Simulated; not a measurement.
# Se4Ga2Cd, PBE: a self-consistent calculation at fixed positions

Program: an electronic-structure code (development build), plane waves with its own PAW datasets. The cell is strained, with displaced atoms. It was generated, and needn't be a real material.

## Input

Lengths are in Å, energies in eV and positions fractional. Keys for the starting density, mixing and convergence are left out.

```yaml
crystal:
  lattice:
    - [0.002515, 5.645762, 0.041381]
    - [5.773655, 0.002515, 0.062665]
    - [2.829545, 2.785481, -5.390114]
  atoms:
    - { symbol: Se, position: [0.404122, 0.394498, 0.718517] }
    - { symbol: Se, position: [0.628133, 0.120042, 0.264658] }
    - { symbol: Se, position: [0.860846, 0.913604, 0.723641] }
    - { symbol: Se, position: [0.130848, 0.60353, 0.2508] }
    - { symbol: Ga, position: [0.745917, 0.232856, 0.508239] }
    - { symbol: Ga, position: [0.491343, 0.499704, 0.982724] }
    - { symbol: Cd, position: [0.976491, 0.002293, 0.996609] }
kpoints:
  mp_grid: { grid: [4, 4, 4], shift: [0.0, 0.5, 0.0] }
magnetization:
  spin_polarized: false
scf:
  occupations: { method: methfessel_paxton, width: 0.1202 }
  lower_state_search: "off"
hamiltonian:
  pseudopotentials: { kind: paw }
  xc: pbe
basis:
  ecutwfc: 420
```

## Result

- Free energy: -37699.6262 eV per cell, -5385.6609 eV per atom (its zero depends on the PAW datasets)
- Energy extrapolated to zero smearing: -37699.6262 eV per cell
- Valence electrons: 110
- k-points at the start of the run: 32
- Spin: not polarised

Electrons near each atom are the smooth valence density's integral over a sphere (radii in Å: Se 1.40, Ga 1.40, Cd 1.40). The spheres may overlap, only waves up to 11 Å⁻¹ are summed, and the values aren't ionic charges.

| Atom | Electrons |
|---|---|
| Se 1 | 15.16 |
| Se 2 | 15.20 |
| Se 3 | 15.38 |
| Se 4 | 15.09 |
| Ga 5 | 12.60 |
| Ga 6 | 12.08 |
| Cd 7 | 18.96 |

Long-wave Fourier components of the smooth valence density, as its integral over the cell times exp(-iG·r), in electrons:

| h k l | d, Å | Re | Im |
|---|---|---|---|
| 0 0 1 | 5.441 | 10.8 | 1.73 |
| 0 1 0 | 5.146 | 7.21 | -13.7 |
| 0 1 1 | 5.054 | 4.96 | 13.2 |
| 1 0 0 | 5.041 | 2.83 | 15.5 |
| 1 0 1 | 4.982 | 4.17 | -13.3 |
| 1 1 1 | 4.037 | 15.2 | 4.66 |
| 1 -1 0 | 4.035 | 14.9 | 10.1 |
| 1 1 0 | 3.282 | 36.9 | 49.1 |
| 1 -1 1 | 3.248 | 29.1 | 46.9 |
| 1 -1 -1 | 3.233 | 30.2 | -43.8 |
| 1 1 2 | 3.204 | 34.2 | -39.8 |
| 0 1 -1 | 3.102 | 2.40 | 8.87 |
| 1 0 -1 | 3.072 | 8.86 | -5.81 |
| 0 1 2 | 3.042 | 5.29 | -7.26 |

This state isn't known to be the ground state.
